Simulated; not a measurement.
# ScB2Co3, PBE: a self-consistent calculation at fixed positions

Program: an electronic-structure code (development build), plane waves with its own PAW datasets. The cell is strained, with displaced atoms. It was generated, and needn't be a real material.

## Input

Lengths are in Å, energies in eV and positions fractional. Keys for the starting density, mixing and convergence are left out.

```yaml
crystal:
  lattice:
    - [4.858736, 0.049235, -0.041702]
    - [-2.386729, 4.274697, 0.034352]
    - [-0.025695, 0.009605, 3.090549]
  atoms:
    - { symbol: Sc, position: [0.994919, 0.981478, 0.007401] }
    - { symbol: B, position: [0.330957, 0.654689, 0.994924] }
    - { symbol: B, position: [0.659028, 0.339455, 0.005557] }
    - { symbol: Co, position: [0.494518, 0.002856, 0.49334] }
    - { symbol: Co, position: [0.492724, 0.494173, 0.478791] }
    - { symbol: Co, position: [0.994569, 0.493784, 0.505798] }
kpoints:
  mp_grid: { grid: [4, 4, 6], shift: [0.0, 0.5, 0.0] }
magnetization:
  spin_polarized: false
scf:
  occupations: { method: cold, width: 0.0304 }
  lower_state_search: "off"
hamiltonian:
  pseudopotentials: { kind: paw }
  xc: pbe
basis:
  ecutwfc: 420
```

## Result

- Free energy: -17829.1617 eV per cell, -2971.5269 eV per atom (its zero depends on the PAW datasets)
- Energy extrapolated to zero smearing: -17829.1616 eV per cell
- Valence electrons: 68
- k-points at the start of the run: 48
- Spin: not polarised

Electrons near each atom are the smooth valence density's integral over a sphere (radii in Å: Sc 1.40, B 1.15, Co 1.39). The spheres may overlap, only waves up to 11 Å⁻¹ are summed, and the values aren't ionic charges.

| Atom | Electrons |
|---|---|
| Sc 1 | 9.52 |
| B 2 | 2.99 |
| B 3 | 3.02 |
| Co 4 | 17.27 |
| Co 5 | 17.51 |
| Co 6 | 17.35 |

Long-wave Fourier components of the smooth valence density, as its integral over the cell times exp(-iG·r), in electrons:

| h k l | d, Å | Re | Im |
|---|---|---|---|
| 0 1 0 | 4.299 | -8.72 | -0.46 |
| 1 0 0 | 4.266 | -8.52 | -0.48 |
| 1 -1 0 | 4.193 | -8.19 | -1.27 |
| 0 0 1 | 3.090 | -29.0 | -2.10 |
| 0 1 1 | 2.517 | 15.4 | 2.04 |
| 1 0 -1 | 2.517 | 15.6 | -1.53 |
| 1 -1 -1 | 2.509 | 16.0 | 1.69 |
| 0 1 -1 | 2.501 | 15.5 | 1.27 |
| 1 1 0 | 2.490 | -4.28 | 0.79 |
| 1 0 1 | 2.489 | 15.4 | 2.82 |
| 1 -1 1 | 2.467 | 15.6 | -1.71 |
| 1 -2 0 | 2.447 | -4.35 | -2.02 |
| 2 -1 0 | 2.429 | -4.31 | -0.17 |
| 0 2 0 | 2.149 | 34.1 | 2.15 |

This state isn't known to be the ground state.
